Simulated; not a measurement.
# Au4Sr4Sb4, PBE: a self-consistent calculation at fixed positions

Program: an electronic-structure code (development build), plane waves with its own PAW datasets. The cell is strained, with displaced atoms. It was generated, and needn't be a real material.

## Input

Lengths are in Å, energies in eV and positions fractional. Keys for the starting density, mixing and convergence are left out.

```yaml
crystal:
  lattice:
    - [7.00281, 3.837482, -0.059324]
    - [-2.383138, 3.922124, -0.103635]
    - [2.351074, 3.680875, 8.473065]
  atoms:
    - { symbol: Au, position: [0.993522, 0.987286, 0.008503] }
    - { symbol: Au, position: [0.491618, 0.483993, 0.012559] }
    - { symbol: Au, position: [0.243084, 0.252885, 0.500841] }
    - { symbol: Au, position: [0.746629, 0.748369, 0.497601] }
    - { symbol: Sr, position: [0.053384, 0.405827, 0.236264] }
    - { symbol: Sr, position: [0.531216, 0.869023, 0.249951] }
    - { symbol: Sr, position: [0.458608, 0.110538, 0.75022] }
    - { symbol: Sr, position: [0.958703, 0.638622, 0.746894] }
    - { symbol: Sb, position: [0.284868, 0.613393, 0.747406] }
    - { symbol: Sb, position: [0.784519, 0.13108, 0.747478] }
    - { symbol: Sb, position: [0.201598, 0.883862, 0.257249] }
    - { symbol: Sb, position: [0.711829, 0.376656, 0.242252] }
kpoints:
  mp_grid: { grid: [3, 4, 2], shift: [0.5, 0.5, 0.0] }
magnetization:
  spin_polarized: false
scf:
  occupations: { method: fermi_dirac }
  lower_state_search: "off"
hamiltonian:
  pseudopotentials: { kind: paw }
  xc: pbe
basis:
  ecutwfc: 420
```

## Result

- Free energy: -92706.4334 eV per cell, -7725.5361 eV per atom (its zero depends on the PAW datasets)
- Energy extrapolated to zero smearing: -92706.3618 eV per cell
- Valence electrons: 176
- k-points at the start of the run: 12
- Spin: not polarised

Electrons near each atom are the smooth valence density's integral over a sphere (radii in Å: Au 1.40, Sr 1.40, Sb 1.40). The spheres may overlap, only waves up to 11 Å⁻¹ are summed, and the values aren't ionic charges.

| Atom | Electrons |
|---|---|
| Au 1 | 17.69 |
| Au 2 | 17.71 |
| Au 3 | 17.70 |
| Au 4 | 17.68 |
| Sr 5 | 8.44 |
| Sr 6 | 8.41 |
| Sr 7 | 8.42 |
| Sr 8 | 8.41 |
| Sb 9 | 13.32 |
| Sb 10 | 13.33 |
| Sb 11 | 13.36 |
| Sb 12 | 13.28 |

Long-wave Fourier components of the smooth valence density, as the integral over the cell of the density times exp(-iG·r), in electrons:

| h k l | d, Å | Re | Im |
|---|---|---|---|
| 0 0 1 | 8.547 | 0.13 | -2.47 |
| 1 0 0 | 7.274 | 0.90 | -1.09 |
| 1 0 1 | 7.183 | -0.75 | 0.65 |
| 1 0 -1 | 4.673 | 0.28 | 0.71 |
| 1 0 2 | 4.601 | 1.22 | 0.48 |
| 0 1 0 | 4.476 | -1.11 | 0.41 |
| 0 1 1 | 4.375 | 0.47 | -0.49 |
| 0 0 2 | 4.274 | -12.2 | -5.80 |
| 1 -1 0 | 4.053 | 23.1 | -1.37 |
| 2 0 1 | 3.988 | 25.4 | 1.30 |
| 1 1 1 | 3.897 | 22.0 | 2.40 |
| 1 -1 1 | 3.708 | -16.9 | -4.51 |
| 0 1 -1 | 3.653 | -1.60 | -2.08 |
| 2 0 0 | 3.637 | -16.7 | -1.23 |

This state isn't known to be the ground state.
